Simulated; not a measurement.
# Lu2Fe4O8, PBE: a self-consistent calculation at fixed positions

Program: an electronic-structure code (development build), plane waves with its own PAW datasets. The cell matches entry 9007824 of the Crystallography Open Database, at 0.969 times its volume per atom.

## Input

Lengths are in Å, energies in eV and positions fractional. Keys for the starting density, mixing and convergence are left out.

```yaml
crystal:
  lattice:
    - [1.70254232, -0.98295766, 16.67937252]
    - [-1.70254232, 0.98296755, 8.33968626]
    - [1.70254232, 2.94889276, 0.0]
  atoms:
    - { symbol: Lu, position: [0.0, 0.0, 0.0] }
    - { symbol: Lu, position: [0.5, 0.0, 0.5] }
    - { symbol: Fe, position: [0.21518, 0.21518, 0.0] }
    - { symbol: Fe, position: [0.71518, 0.21518, 0.5] }
    - { symbol: Fe, position: [0.28482, 0.78482, 0.5] }
    - { symbol: Fe, position: [0.78482, 0.78482, 0.0] }
    - { symbol: O, position: [0.1281, 0.1281, 0.0] }
    - { symbol: O, position: [0.6281, 0.1281, 0.5] }
    - { symbol: O, position: [0.3719, 0.8719, 0.5] }
    - { symbol: O, position: [0.8719, 0.8719, 0.0] }
    - { symbol: O, position: [0.2926, 0.2926, 0.0] }
    - { symbol: O, position: [0.7926, 0.2926, 0.5] }
    - { symbol: O, position: [0.2074, 0.7074, 0.5] }
    - { symbol: O, position: [0.7074, 0.7074, 0.0] }
kpoints:
  mp_grid: { grid: [3, 6, 5], shift: [0.0, 0.5, 0.5] }
magnetization:
  spin_polarized: true
scf:
  occupations: { method: fermi_dirac, width: 0.0829 }
hamiltonian:
  pseudopotentials: { kind: paw }
  xc: pbe
basis:
  ecutwfc: 420
```

## Result

- Free energy: -51934.1839 eV per cell, -3709.5846 eV per atom (its zero depends on the PAW datasets)
- Energy extrapolated to zero smearing: -51934.0876 eV per cell
- Valence electrons: 162
- k-points at the start of the run: 45 (the crystal's symmetry wasn't imposed)
- Spin: collinear
- Total spin moment of the cell: about 0.0 μB

Electrons near each atom are the smooth valence density's integral over a sphere (radii in Å: Lu 1.40, Fe 1.40, O 0.95). The spheres may overlap, only waves up to 11 Å⁻¹ are summed, and the values aren't ionic charges. The spin moments are the program's own, from other spheres that don't overlap.

| Atom | Electrons | Spin moment, μB |
|---|---|---|
| Lu 1 | 23.18 | 0.00 |
| Lu 2 | 23.18 | 0.00 |
| Fe 3 | 15.85 | 3.31 |
| Fe 4 | 15.85 | -3.31 |
| Fe 5 | 15.85 | 3.31 |
| Fe 6 | 15.85 | -3.31 |
| O 7 | 5.71 | 0.12 |
| O 8 | 5.71 | -0.12 |
| O 9 | 5.71 | 0.12 |
| O 10 | 5.71 | -0.12 |
| O 11 | 5.78 | 0.09 |
| O 12 | 5.78 | -0.09 |
| O 13 | 5.78 | 0.09 |
| O 14 | 5.78 | -0.09 |

Long-wave Fourier components of the smooth valence density, as its integral over the cell times exp(-iG·r), in electrons:

| h k l | d, Å | Re | Im |
|---|---|---|---|
| 2 1 0 | 8.340 | 9.46 | 0.00 |
| 4 2 0 | 4.170 | 30.0 | 0.00 |
| 1 0 -1 | 2.929 | 51.2 | 0.00 |
| 1 0 1 | 2.929 | 51.2 | 0.00 |
| 0 1 0 | 2.929 | 51.2 | 0.00 |
| 1 1 1 | 2.870 | -22.3 | 0.00 |
| 2 0 0 | 2.870 | -22.3 | 0.00 |
| 1 1 -1 | 2.870 | -22.3 | 0.00 |
| 6 3 0 | 2.780 | 71.1 | 0.00 |
| 3 1 -1 | 2.667 | 50.5 | 0.00 |
| 3 1 1 | 2.667 | 50.5 | 0.00 |
| 2 2 0 | 2.667 | 50.6 | 0.00 |
| 3 2 1 | 2.541 | 41.5 | 0.00 |
| 4 1 0 | 2.541 | 41.5 | 0.00 |

This state isn't known to be the ground state.
